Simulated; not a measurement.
# CrF6Mg, RPBE +U with spin-orbit coupling: a self-consistent calculation at fixed positions

Program: an electronic-structure code (development build), plane waves with its own PAW datasets. The cell is strained, with displaced atoms. It was generated, and needn't be a real material.

## Input

Lengths are in Å, energies in eV and positions fractional. Keys for the starting density, mixing and convergence are left out.

```yaml
crystal:
  lattice:
    - [5.054582, 0.001669, 0.003755]
    - [-2.525846, 4.375746, -0.002937]
    - [0.002268, -2.918769, 4.35311]
  atoms:
    - { symbol: Cr, position: [0.013721, 0.976133, 0.967965], spin: 3, spin_axis: [0.00043, -0.5569, 0.83058] }
    - { symbol: F, position: [0.264262, 0.901929, 0.741792] }
    - { symbol: F, position: [0.883676, 0.110247, 0.723554] }
    - { symbol: F, position: [0.631304, 0.518958, 0.761422] }
    - { symbol: F, position: [0.725259, 0.081981, 0.226621] }
    - { symbol: F, position: [0.121093, 0.86611, 0.186131] }
    - { symbol: F, position: [0.31717, 0.457438, 0.243432] }
    - { symbol: Mg, position: [0.478379, 0.010636, 0.498879] }
kpoints:
  mp_grid: { grid: [4, 5, 4], shift: [0.0, 0.0, 0.5] }
magnetization:
  noncollinear: true
  spin_orbit: true
scf:
  occupations: { method: methfessel_paxton, width: 0.0112 }
hamiltonian:
  pseudopotentials: { kind: paw_fr }
  xc: rpbe
  hubbard:
    projectors: all-electron-ortho-atomic
    sites: [{ species: Cr, l: d, u_eff: 2.75 }]
basis:
  ecutwfc: 420
```

## Result

- Free energy: -10174.6724 eV per cell, -1271.8340 eV per atom (its zero depends on the PAW datasets)
- Energy extrapolated to zero smearing: -10174.6724 eV per cell
- Valence electrons: 66
- k-points at the start of the run: 80
- Spin: spinor wavefunctions
- Total spin moment of the cell: about (1.0, -1.7, 0.2) μB

Electrons near each atom are the smooth valence density's integral over a sphere (radii in Å: Cr 1.40, F 0.96, Mg 1.40). The spheres may overlap, only waves up to 11 Å⁻¹ are summed, and the values aren't ionic charges. The spin moments are the program's own, under a smooth weight round each atom that overlaps its neighbours', so an atom can show some of a neighbour's spin and they needn't add up to the total.

| Atom | Electrons | Spin moment (x, y, z), μB |
|---|---|---|
| Cr 1 | 15.19 | 0.94, -1.54, 0.20 |
| F 2 | 6.83 | 0.11, -0.18, 0.02 |
| F 3 | 6.72 | 0.03, -0.06, 0.01 |
| F 4 | 6.77 | 0.07, -0.11, 0.01 |
| F 5 | 6.73 | 0.03, -0.04, 0.01 |
| F 6 | 6.82 | 0.12, -0.20, 0.03 |
| F 7 | 6.75 | 0.07, -0.12, 0.01 |
| Mg 8 | 10.19 | 0.00, 0.00, 0.00 |

Eigenvalues of the Hubbard occupation matrices (spin and orbital together):

- Cr 1 3d: 0.14 0.14 0.19 0.26 0.29 0.30 0.32 0.36 0.97 0.97

Long-wave Fourier components of the smooth valence density, as its integral over the cell times exp(-iG·r), in electrons:

| h k l | d, Å | Re | Im |
|---|---|---|---|
| 0 0 1 | 4.352 | 5.37 | 2.57 |
| 1 0 0 | 4.153 | 3.61 | -3.14 |
| 0 1 -1 | 4.150 | 4.30 | 1.42 |
| 1 -1 0 | 4.147 | 4.07 | -3.12 |
| 1 -1 1 | 3.638 | 23.7 | 0.35 |
| 1 0 -1 | 3.635 | 23.2 | -2.11 |
| 0 1 0 | 3.635 | 24.5 | 1.19 |
| 1 0 1 | 2.618 | 10.4 | 0.33 |
| 0 1 -2 | 2.617 | 9.09 | 3.78 |
| 1 -1 -1 | 2.615 | 8.59 | -5.64 |
| 1 1 -1 | 2.528 | -1.88 | -3.05 |
| 2 -1 0 | 2.527 | 2.79 | 0.70 |
| 1 -2 1 | 2.526 | 2.75 | -0.58 |
| 1 -1 2 | 2.244 | -0.42 | -0.47 |

This state isn't known to be the ground state.
